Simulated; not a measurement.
# Cr2Na4F8Cl, revPBE: a self-consistent calculation at fixed positions

Program: an electronic-structure code (development build), plane waves with its own PAW datasets. The cell is a crystal's, with a point defect. It was generated, and needn't be a real material.

## Input

Lengths are in Å, energies in eV and positions fractional. Keys for the starting density, mixing and convergence are left out.

```yaml
crystal:
  lattice:
    - [3.53671, -0.019176, 0.023502]
    - [-0.054693, 10.141857, -0.012602]
    - [-0.257828, -0.005854, 5.989379]
  atoms:
    - { symbol: Cr, position: [0.020792, 0.995235, 0.994826] }
    - { symbol: Cr, position: [0.995804, 0.498504, 0.501811] }
    - { symbol: Na, position: [0.49082, 0.1784, 0.429778] }
    - { symbol: Na, position: [0.507491, 0.68514, 0.074409] }
    - { symbol: Na, position: [0.50397, 0.820967, 0.570385] }
    - { symbol: Na, position: [0.512597, 0.330087, 0.93237] }
    - { symbol: F, position: [0.558624, 0.445587, 0.255695] }
    - { symbol: F, position: [0.426918, 0.952851, 0.250398] }
    - { symbol: F, position: [0.439245, 0.548575, 0.731521] }
    - { symbol: F, position: [0.566033, 0.052276, 0.761591] }
    - { symbol: F, position: [0.018191, 0.197777, 0.13975] }
    - { symbol: F, position: [0.019813, 0.685043, 0.367254] }
    - { symbol: F, position: [0.997319, 0.811131, 0.854773] }
    - { symbol: F, position: [0.004239, 0.304529, 0.647223] }
    - { symbol: Cl, position: [0.133261, 0.514771, 0.841614] }
kpoints:
  mp_grid: { grid: [5, 2, 3], shift: [0.5, 0.0, 0.5] }
magnetization:
  spin_polarized: false
scf:
  occupations: { method: fermi_dirac }
  lower_state_search: "off"
hamiltonian:
  pseudopotentials: { kind: paw }
  xc: revpbe
total_charge: -1
basis:
  ecutwfc: 420
```

## Result

- Free energy: -20266.6096 eV per cell, -1351.1073 eV per atom (its zero depends on the PAW datasets)
- Energy extrapolated to zero smearing: -20266.3214 eV per cell
- Valence electrons: 128
- k-points at the start of the run: 16
- Spin: not polarised

Electrons near each atom are the smooth valence density's integral over a sphere (radii in Å: Cr 1.40, Na 1.40, F 0.96, Cl 1.28). The spheres may overlap, only waves up to 11 Å⁻¹ are summed, and the values aren't ionic charges.

| Atom | Electrons |
|---|---|
| Cr 1 | 13.06 |
| Cr 2 | 13.61 |
| Na 3 | 8.24 |
| Na 4 | 8.30 |
| Na 5 | 8.25 |
| Na 6 | 8.45 |
| F 7 | 6.69 |
| F 8 | 6.70 |
| F 9 | 7.27 |
| F 10 | 6.69 |
| F 11 | 6.70 |
| F 12 | 6.72 |
| F 13 | 6.72 |
| F 14 | 6.72 |
| Cl 15 | 8.72 |

Long-wave Fourier components of the smooth valence density, as its integral over the cell times exp(-iG·r), in electrons:

| h k l | d, Å | Re | Im |
|---|---|---|---|
| 0 1 0 | 10.141 | -6.82 | 0.40 |
| 0 0 1 | 5.991 | 2.50 | 5.44 |
| 0 1 -1 | 5.163 | 16.4 | 3.99 |
| 0 1 1 | 5.153 | 15.1 | -3.97 |
| 0 2 0 | 5.071 | 11.3 | 0.92 |
| 0 2 -1 | 3.875 | 9.48 | -2.51 |
| 0 2 1 | 3.866 | -5.18 | 6.09 |
| 1 0 0 | 3.534 | -2.52 | -5.18 |
| 0 3 0 | 3.381 | -3.25 | 0.79 |
| 1 -1 0 | 3.349 | -5.58 | 0.36 |
| 1 1 0 | 3.326 | -0.42 | 1.06 |
| 1 0 -1 | 3.094 | 1.45 | -5.13 |
| 1 0 1 | 2.997 | 1.68 | 2.01 |
| 0 0 2 | 2.995 | 8.10 | 3.23 |

This state isn't known to be the ground state.
